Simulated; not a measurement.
# Ni5Tb, r2SCAN +U: a self-consistent calculation at fixed positions

Program: an electronic-structure code (development build), plane waves with its own PAW datasets. The cell is a known structure type with other elements put in, then strained and with its atoms displaced. It was generated, and needn't be a real material.

## Input

Lengths are in Å, energies in eV and positions fractional. Keys for the starting density, mixing and convergence are left out.

```yaml
crystal:
  lattice:
    - [4.998666, -0.051556, -0.02011]
    - [-2.543981, 4.303316, 0.013695]
    - [-0.016471, 0.003442, 4.041164]
  symmetry: { detect: false, time_reversal: true }
  atoms:
    - { symbol: Ni, position: [0.475538, 0.982334, 0.501969] }
    - { symbol: Ni, position: [0.509862, 0.481342, 0.49698] }
    - { symbol: Ni, position: [0.999738, 0.444839, 0.510954] }
    - { symbol: Tb, position: [8.1e-05, 0.992819, 0.984582] }
    - { symbol: Ni, position: [0.261454, 0.632828, 0.929596] }
    - { symbol: Ni, position: [0.702878, 0.404312, 0.041116] }
kpoints:
  mp_grid: { grid: [4, 4, 5], shift: [0.0, 0.5, 0.5] }
magnetization:
  spin_polarized: false
scf:
  occupations: { method: fermi_dirac }
hamiltonian:
  pseudopotentials: { kind: paw }
  xc: r2scan
  hubbard:
    projectors: all-electron-ortho-atomic
    sites:
      - { species: Ni, l: d, u_eff: 3.0 }
      - { species: Tb, l: f, u_eff: 7.29 }
basis:
  ecutwfc: 500
```

## Result

- Free energy: -39169.8223 eV per cell, -6528.3037 eV per atom (its zero depends on the PAW datasets)
- Energy extrapolated to zero smearing: -39169.7264 eV per cell
- Valence electrons: 109
- k-points at the start of the run: 40
- Spin: not polarised

Electrons near each atom are the smooth valence density's integral over a sphere (radii in Å: Ni 1.38, Tb 1.40). The spheres may overlap, only waves up to 11 Å⁻¹ are summed, and the values aren't ionic charges.

| Atom | Electrons |
|---|---|
| Ni 1 | 17.71 |
| Ni 2 | 17.85 |
| Ni 3 | 18.13 |
| Tb 4 | 16.73 |
| Ni 5 | 18.10 |
| Ni 6 | 17.95 |

Eigenvalues of the Hubbard occupation matrices (for one spin):

- Ni 1 3d: 0.85 0.86 0.91 0.92 0.94
- Ni 2 3d: 0.84 0.88 0.90 0.92 0.94
- Ni 3 3d: 0.82 0.88 0.90 0.92 0.94
- Tb 4 4f: 0.01 0.01 0.01 1.00 1.00 1.00 1.00
- Ni 5 3d: 0.83 0.89 0.91 0.93 0.93
- Ni 6 3d: 0.85 0.89 0.91 0.92 0.93

Long-wave Fourier components of the smooth valence density, as its integral over the cell times exp(-iG·r), in electrons:

| h k l | d, Å | Re | Im |
|---|---|---|---|
| 1 -1 0 | 4.355 | -16.1 | -2.45 |
| 0 1 0 | 4.277 | -23.8 | -2.02 |
| 1 0 0 | 4.277 | -6.78 | -2.04 |
| 0 0 1 | 4.041 | -3.43 | 4.96 |
| 1 -1 -1 | 2.974 | 19.7 | -2.59 |
| 1 -1 1 | 2.951 | 3.93 | -8.96 |
| 1 0 -1 | 2.946 | 10.8 | -1.17 |
| 0 1 1 | 2.940 | -1.21 | 6.47 |
| 0 1 -1 | 2.935 | 10.9 | 7.26 |
| 1 0 1 | 2.928 | 29.1 | 4.24 |
| 1 -2 0 | 2.499 | 17.0 | 3.70 |
| 2 -1 0 | 2.499 | 20.1 | 16.9 |
| 1 1 0 | 2.455 | 17.5 | -6.37 |
| 2 -2 0 | 2.177 | 29.0 | -15.7 |

This state isn't known to be the ground state.
